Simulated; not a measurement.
# Gd2Br2O2, PBEsol with spin-orbit coupling: a self-consistent calculation at fixed positions

Program: an electronic-structure code (development build), plane waves with its own PAW datasets. The cell is a known structure type with other elements put in, at an estimated volume. It was generated, and needn't be a real material.

## Input

Lengths are in Å, energies in eV and positions fractional. Keys for the starting density, mixing and convergence are left out.

```yaml
crystal:
  lattice:
    - [4.050244, 0.0, 0.0]
    - [0.0, 4.050244, 0.0]
    - [0.0, 0.0, 7.775003]
  atoms:
    - { symbol: Gd, position: [0.0, 0.5, 0.1789], spin: 7, spin_axis: [0.0, 0.0, 1.0] }
    - { symbol: Gd, position: [0.5, 0.0, 0.8211], spin: -7, spin_axis: [0.0, 0.0, 1.0] }
    - { symbol: Br, position: [0.0, 0.5, 0.6183] }
    - { symbol: Br, position: [0.5, 0.0, 0.3817] }
    - { symbol: O, position: [0.0, 0.0, 0.0] }
    - { symbol: O, position: [0.5, 0.5, 0.0] }
kpoints:
  mp_grid: { grid: [5, 5, 3], shift: [0.5, 0.5, 0.0] }
magnetization:
  noncollinear: true
  spin_orbit: true
scf:
  occupations: { method: gaussian, width: 0.0728 }
hamiltonian:
  pseudopotentials: { kind: paw_fr }
  xc: pbesol
basis:
  ecutwfc: 420
```

## Result

- Free energy: -25082.1367 eV per cell, -4180.3561 eV per atom (its zero depends on the PAW datasets)
- Energy extrapolated to zero smearing: -25082.1367 eV per cell
- Valence electrons: 62
- k-points at the start of the run: 13
- Spin: spinor wavefunctions
- Total spin moment of the cell: about (0.0, 0.0, 0.0) μB

Electrons near each atom are the smooth valence density's integral over a sphere (radii in Å: Gd 1.40, Br 1.40, O 0.95). The spheres may overlap, only waves up to 11 Å⁻¹ are summed, and the values aren't ionic charges. The spin moments are the program's own, under a smooth weight round each atom that overlaps its neighbours', so an atom can show some of a neighbour's spin and they needn't add up to the total.

| Atom | Electrons | Spin moment (x, y, z), μB |
|---|---|---|
| Gd 1 | 15.54 | 0.00, 0.00, 6.59 |
| Gd 2 | 15.54 | 0.00, 0.00, -6.59 |
| Br 3 | 6.08 | 0.00, 0.00, 0.00 |
| Br 4 | 6.08 | 0.00, 0.00, 0.00 |
| O 5 | 5.58 | 0.00, 0.00, 0.00 |
| O 6 | 5.58 | 0.00, 0.00, 0.00 |

Long-wave Fourier components of the smooth valence density, as its integral over the cell times exp(-iG·r), in electrons:

| h k l | d, Å | Re | Im |
|---|---|---|---|
| 0 0 1 | 7.775 | 16.6 | 0.00 |
| 0 0 2 | 3.888 | -4.45 | 0.00 |
| 0 1 1 | 3.592 | 0.00 | 16.2 |
| 0 1 -1 | 3.592 | 0.00 | -16.2 |
| 1 0 1 | 3.592 | 0.00 | -16.2 |
| 1 0 -1 | 3.592 | 0.00 | 16.2 |
| 1 1 0 | 2.864 | -16.4 | 0.00 |
| 1 -1 0 | 2.864 | -16.4 | 0.00 |
| 0 1 2 | 2.805 | 0.00 | 20.3 |
| 0 1 -2 | 2.805 | 0.00 | -20.3 |
| 1 0 2 | 2.805 | 0.00 | -20.3 |
| 1 0 -2 | 2.805 | 0.00 | 20.3 |
| 1 1 1 | 2.687 | 3.55 | 0.00 |
| 1 1 -1 | 2.687 | 3.55 | 0.00 |

This state isn't known to be the ground state.
